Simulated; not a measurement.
# PdCu5P2Se8, PBE +U: a self-consistent calculation at fixed positions

Program: an electronic-structure code (development build), plane waves with its own PAW datasets. The cell is a crystal's, with a point defect. It was generated, and needn't be a real material.

## Input

Lengths are in Å, energies in eV and positions fractional. Keys for the starting density, mixing and convergence are left out.

```yaml
crystal:
  lattice:
    - [7.679927, -0.027844, -0.001704]
    - [-0.024097, 6.763339, 0.036272]
    - [-0.001413, 0.034748, 6.372956]
  atoms:
    - { symbol: Pd, position: [0.982847, 0.177583, 0.514414], spin: 1.0 }
    - { symbol: Cu, position: [0.54397, 0.795632, 0.9859], spin: 1.0 }
    - { symbol: Cu, position: [0.228201, 0.337308, 0.020101], spin: 1.0 }
    - { symbol: Cu, position: [0.257098, 0.68191, 0.498266], spin: 1.0 }
    - { symbol: Cu, position: [0.76251, 0.324316, 0.014608], spin: 1.0 }
    - { symbol: Cu, position: [0.73388, 0.661334, 0.521132], spin: 1.0 }
    - { symbol: P, position: [0.024012, 0.844458, 0.00719] }
    - { symbol: P, position: [0.480372, 0.174968, 0.520427] }
    - { symbol: Se, position: [0.999845, 0.84019, 0.353367] }
    - { symbol: Se, position: [0.491814, 0.147438, 0.871169] }
    - { symbol: Se, position: [0.996812, 0.165001, 0.862584] }
    - { symbol: Se, position: [0.511889, 0.829284, 0.369494] }
    - { symbol: Se, position: [0.248839, 0.321783, 0.360056] }
    - { symbol: Se, position: [0.264, 0.679823, 0.888125] }
    - { symbol: Se, position: [0.746136, 0.307035, 0.38199] }
    - { symbol: Se, position: [0.741601, 0.658529, 0.864021] }
kpoints:
  mp_grid: { grid: [3, 3, 3], shift: [0.5, 0.0, 0.5] }
magnetization:
  spin_polarized: true
scf:
  occupations: { method: fermi_dirac }
hamiltonian:
  pseudopotentials: { kind: paw }
  xc: pbe
  hubbard:
    sites:
      - { species: Cu, l: d, u_eff: 4.53 }
      - { species: Pd, l: d, u_eff: 1.45 }
    projectors: all-electron-ortho-atomic
basis:
  ecutwfc: 420
```

## Result

- Free energy: -85359.0493 eV per cell, -5334.9406 eV per atom (its zero depends on the PAW datasets)
- Energy extrapolated to zero smearing: -85358.9646 eV per cell
- Valence electrons: 251
- k-points at the start of the run: 14
- Spin: collinear, with every site's spin moment under 0.01 μB

Electrons near each atom are the smooth valence density's integral over a sphere (radii in Å: Pd 1.40, Cu 1.40, P 1.39, Se 1.40). The spheres may overlap, only waves up to 11 Å⁻¹ are summed, and the values aren't ionic charges.

| Atom | Electrons |
|---|---|
| Pd 1 | 17.77 |
| Cu 2 | 19.22 |
| Cu 3 | 18.80 |
| Cu 4 | 18.58 |
| Cu 5 | 18.67 |
| Cu 6 | 18.83 |
| P 7 | 4.60 |
| P 8 | 4.58 |
| Se 9 | 15.18 |
| Se 10 | 15.10 |
| Se 11 | 15.36 |
| Se 12 | 15.10 |
| Se 13 | 15.28 |
| Se 14 | 15.13 |
| Se 15 | 15.33 |
| Se 16 | 15.60 |

Long-wave Fourier components of the smooth valence density, as its integral over the cell times exp(-iG·r), in electrons:

| h k l | d, Å | Re | Im |
|---|---|---|---|
| 1 0 0 | 7.680 | -1.87 | 6.36 |
| 0 1 0 | 6.763 | -12.6 | 2.01 |
| 0 0 1 | 6.373 | 2.91 | 0.37 |
| 1 -1 0 | 5.094 | 3.28 | 32.5 |
| 1 1 0 | 5.058 | 1.35 | -31.3 |
| 1 0 -1 | 4.905 | -14.1 | 2.41 |
| 1 0 1 | 4.903 | -24.7 | -3.30 |
| 0 1 1 | 4.663 | -7.12 | -19.3 |
| 0 1 -1 | 4.613 | 2.00 | -21.1 |
| 1 -1 -1 | 3.995 | -6.66 | 5.51 |
| 1 1 1 | 3.977 | -6.38 | -3.97 |
| 1 -1 1 | 3.963 | -6.12 | 6.46 |
| 1 1 -1 | 3.946 | -25.3 | 0.48 |
| 2 0 0 | 3.840 | -31.2 | -9.21 |

This state isn't known to be the ground state.
